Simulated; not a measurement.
# Sm2Te2, PBE +U: a self-consistent calculation at fixed positions

Program: an electronic-structure code (development build), plane waves with its own PAW datasets. The cell is a known structure type with other elements put in, at an estimated volume. It was generated, and needn't be a real material.

## Input

Lengths are in Å, energies in eV and positions fractional. Keys for the starting density, mixing and convergence are left out.

```yaml
crystal:
  lattice:
    - [6.7630182, 3.3815091, 3.3815091]
    - [3.3815091, 6.7630182, 3.3815091]
    - [3.3815091, 3.3815091, 6.7630182]
  atoms:
    - { symbol: Sm, position: [0.0, 0.0, 0.0], spin: 6.0 }
    - { symbol: Sm, position: [0.5, 0.5, 0.5], spin: -6.0 }
    - { symbol: Te, position: [0.25, 0.25, 0.25] }
    - { symbol: Te, position: [0.75, 0.75, 0.75] }
kpoints:
  mp_grid: { grid: [5, 5, 5], shift: [0.5, 0.5, 0.5] }
magnetization:
  spin_polarized: true
scf:
  occupations: { method: fermi_dirac }
hamiltonian:
  pseudopotentials: { kind: paw }
  xc: pbe
  hubbard:
    projectors: all-electron-ortho-atomic
    sites: [{ species: Sm, l: f, u_eff: 6.71 }]
basis:
  ecutwfc: 420
```

## Result

- Free energy: -30454.7873 eV per cell, -7613.6968 eV per atom (its zero depends on the PAW datasets)
- Energy extrapolated to zero smearing: -30454.7872 eV per cell
- Valence electrons: 64
- k-points at the start of the run: 63 (the crystal's symmetry wasn't imposed)
- Spin: collinear
- Total spin moment of the cell: about 0.0 μB

Electrons near each atom are the smooth valence density's integral over a sphere (radii in Å: Sm 1.40, Te 1.40). The spheres may overlap, only waves up to 11 Å⁻¹ are summed, and the values aren't ionic charges. The spin moments are the program's own, from other spheres that don't overlap.

| Atom | Electrons | Spin moment, μB |
|---|---|---|
| Sm 1 | 13.75 | 5.96 |
| Sm 2 | 13.75 | -5.96 |
| Te 3 | 14.19 | 0.00 |
| Te 4 | 14.19 | 0.00 |

Long-wave Fourier components of the smooth valence density, as its integral over the cell times exp(-iG·r), in electrons:

| h k l | d, Å | Re | Im |
|---|---|---|---|
| 0 1 1 | 3.905 | -1.37 | 0.00 |
| 1 1 0 | 3.905 | -1.37 | 0.00 |
| 1 0 1 | 3.905 | -1.37 | 0.00 |
| 2 2 2 | 3.905 | -1.36 | 0.00 |
| 2 1 1 | 3.381 | 40.4 | 0.00 |
| 1 2 1 | 3.381 | 40.4 | 0.00 |
| 1 1 2 | 3.381 | 40.4 | 0.00 |
| 1 0 -1 | 2.391 | 28.8 | 0.00 |
| 1 -1 0 | 2.391 | 28.8 | 0.00 |
| 3 2 3 | 2.391 | 28.7 | 0.00 |
| 3 3 2 | 2.391 | 28.7 | 0.00 |
| 0 1 -1 | 2.391 | 28.7 | 0.00 |
| 2 3 3 | 2.391 | 28.8 | 0.00 |
| 3 2 1 | 2.039 | -1.07 | 0.00 |

This state isn't known to be the ground state. An open f shell has many self-consistent states, and a run often ends in a higher one.
